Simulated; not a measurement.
# Se2YbNa, PBE: a self-consistent calculation at fixed positions

Program: an electronic-structure code (development build), plane waves with its own PAW datasets. The cell is a known structure type with other elements put in, then strained and with its atoms displaced. It was generated, and needn't be a real material.

## Input

Lengths are in Å, energies in eV and positions fractional. Keys for the starting density, mixing and convergence are left out.

```yaml
crystal:
  lattice:
    - [3.956061, -0.006194, 0.010879]
    - [-1.983394, 3.460908, -0.004599]
    - [-1.96127, 1.157355, 6.812083]
  atoms:
    - { symbol: Se, position: [0.239044, 0.732764, 0.810349] }
    - { symbol: Se, position: [0.666857, 0.228838, 0.205329] }
    - { symbol: Yb, position: [0.959775, 0.086392, 0.016168], spin: 1.0 }
    - { symbol: Na, position: [0.540591, 0.501238, 0.522877] }
kpoints:
  mp_grid: { grid: [5, 5, 3], shift: [0.5, 0.0, 0.0] }
magnetization:
  spin_polarized: true
scf:
  occupations: { method: fermi_dirac }
hamiltonian:
  pseudopotentials: { kind: paw }
  xc: pbe
basis:
  ecutwfc: 420
```

## Result

- Free energy: -26223.6882 eV per cell, -6555.9220 eV per atom (its zero depends on the PAW datasets)
- Energy extrapolated to zero smearing: -26223.6043 eV per cell
- Valence electrons: 65
- k-points at the start of the run: 38
- Spin: collinear
- Total spin moment of the cell: about 0.6 μB

Electrons near each atom are the smooth valence density's integral over a sphere (radii in Å: Se 1.40, Yb 1.40, Na 1.40). The spheres may overlap, only waves up to 11 Å⁻¹ are summed, and the values aren't ionic charges. The spin moments are the program's own, from other spheres that don't overlap.

| Atom | Electrons | Spin moment, μB |
|---|---|---|
| Se 1 | 15.24 | 0.04 |
| Se 2 | 15.33 | 0.03 |
| Yb 3 | 22.44 | 0.42 |
| Na 4 | 8.23 | 0.00 |

Long-wave Fourier components of the smooth valence density, as its integral over the cell times exp(-iG·r), in electrons:

| h k l | d, Å | Re | Im |
|---|---|---|---|
| 0 0 1 | 6.817 | 23.2 | -1.50 |
| 0 1 0 | 3.409 | 8.35 | -9.03 |
| 0 0 2 | 3.409 | 5.27 | -3.69 |
| 1 -1 -1 | 3.388 | 1.32 | 13.8 |
| 1 0 0 | 3.385 | 5.15 | 4.60 |
| 0 1 1 | 3.276 | -1.19 | -13.0 |
| 1 -1 0 | 3.264 | -3.54 | 6.69 |
| 1 0 -1 | 3.246 | 1.34 | -2.56 |
| 0 1 -1 | 2.864 | 40.7 | -2.51 |
| 1 0 1 | 2.855 | 39.1 | 4.25 |
| 1 -1 -2 | 2.847 | 33.4 | 18.7 |
| 0 1 2 | 2.641 | -7.39 | -8.75 |
| 1 -1 1 | 2.638 | -4.49 | 10.8 |
| 1 0 -2 | 2.622 | -0.52 | 3.19 |

This state isn't known to be the ground state.
